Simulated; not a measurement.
# B2C4N2, a composed functional: a self-consistent calculation at fixed positions

Program: an electronic-structure code (development build), plane waves with its own PAW datasets. The cell is strained, with displaced atoms. It was generated, and needn't be a real material.

## Input

Lengths are in Å, energies in eV and positions fractional. Keys for the starting density, mixing and convergence are left out.

```yaml
crystal:
  lattice:
    - [2.564396, -0.000361, -0.001428]
    - [-0.000715, 5.080753, -0.005477]
    - [-0.002026, -0.003925, 3.646216]
  atoms:
    - { symbol: B, position: [0.489622, 0.001417, 0.102748] }
    - { symbol: B, position: [0.470031, 0.503306, 0.136159] }
    - { symbol: C, position: [0.98614, 0.994869, 0.862277] }
    - { symbol: C, position: [0.991119, 0.485468, 0.866357] }
    - { symbol: C, position: [0.004234, 0.246923, 0.636108] }
    - { symbol: C, position: [0.987389, 0.752441, 0.623813] }
    - { symbol: "N", position: [0.492888, 0.244667, 0.362725] }
    - { symbol: "N", position: [0.505971, 0.760609, 0.378911] }
kpoints:
  mp_grid: { grid: [7, 4, 5], shift: [0.0, 0.5, 0.0] }
magnetization:
  spin_polarized: false
scf:
  occupations: { method: cold, width: 0.0544 }
  lower_state_search: "off"
hamiltonian:
  pseudopotentials: { kind: paw }
  xc: { exchange: b88, correlation: pbe }
basis:
  ecutwfc: 420
```

## Result

- Free energy: -2089.7585 eV per cell, -261.2198 eV per atom (its zero depends on the PAW datasets)
- Energy extrapolated to zero smearing: -2089.7585 eV per cell
- Valence electrons: 32
- k-points at the start of the run: 70
- Spin: not polarised

Electrons near each atom are the smooth valence density's integral over a sphere (radii in Å: B 1.15, C 1.06, N 1.02). The spheres may overlap, only waves up to 11 Å⁻¹ are summed, and the values aren't ionic charges.

| Atom | Electrons |
|---|---|
| B 1 | 4.35 |
| B 2 | 4.17 |
| C 3 | 4.81 |
| C 4 | 4.63 |
| C 5 | 4.48 |
| C 6 | 4.48 |
| N 7 | 5.34 |
| N 8 | 5.40 |

Long-wave Fourier components of the smooth valence density, as the integral over the cell of the density times exp(-iG·r), in electrons:

| h k l | d, Å | Re | Im |
|---|---|---|---|
| 0 1 0 | 5.081 | 0.56 | -0.19 |
| 0 0 1 | 3.646 | -2.35 | 0.31 |
| 0 1 -1 | 2.965 | -0.11 | -0.51 |
| 0 1 1 | 2.959 | -0.14 | -0.36 |
| 1 0 0 | 2.564 | -0.22 | 0.10 |
| 0 2 0 | 2.540 | -3.01 | 0.62 |
| 1 -1 0 | 2.290 | 0.17 | 0.26 |
| 1 1 0 | 2.289 | -0.55 | 0.05 |
| 1 0 -1 | 2.099 | 2.64 | -8.42 |
| 1 0 1 | 2.096 | 1.97 | 8.36 |
| 0 2 -1 | 2.087 | 8.01 | -2.52 |
| 0 2 1 | 2.082 | 7.62 | 2.75 |
| 1 1 -1 | 1.940 | -0.03 | -0.08 |
| 1 -1 -1 | 1.939 | 0.06 | -0.09 |

This state isn't known to be the ground state.
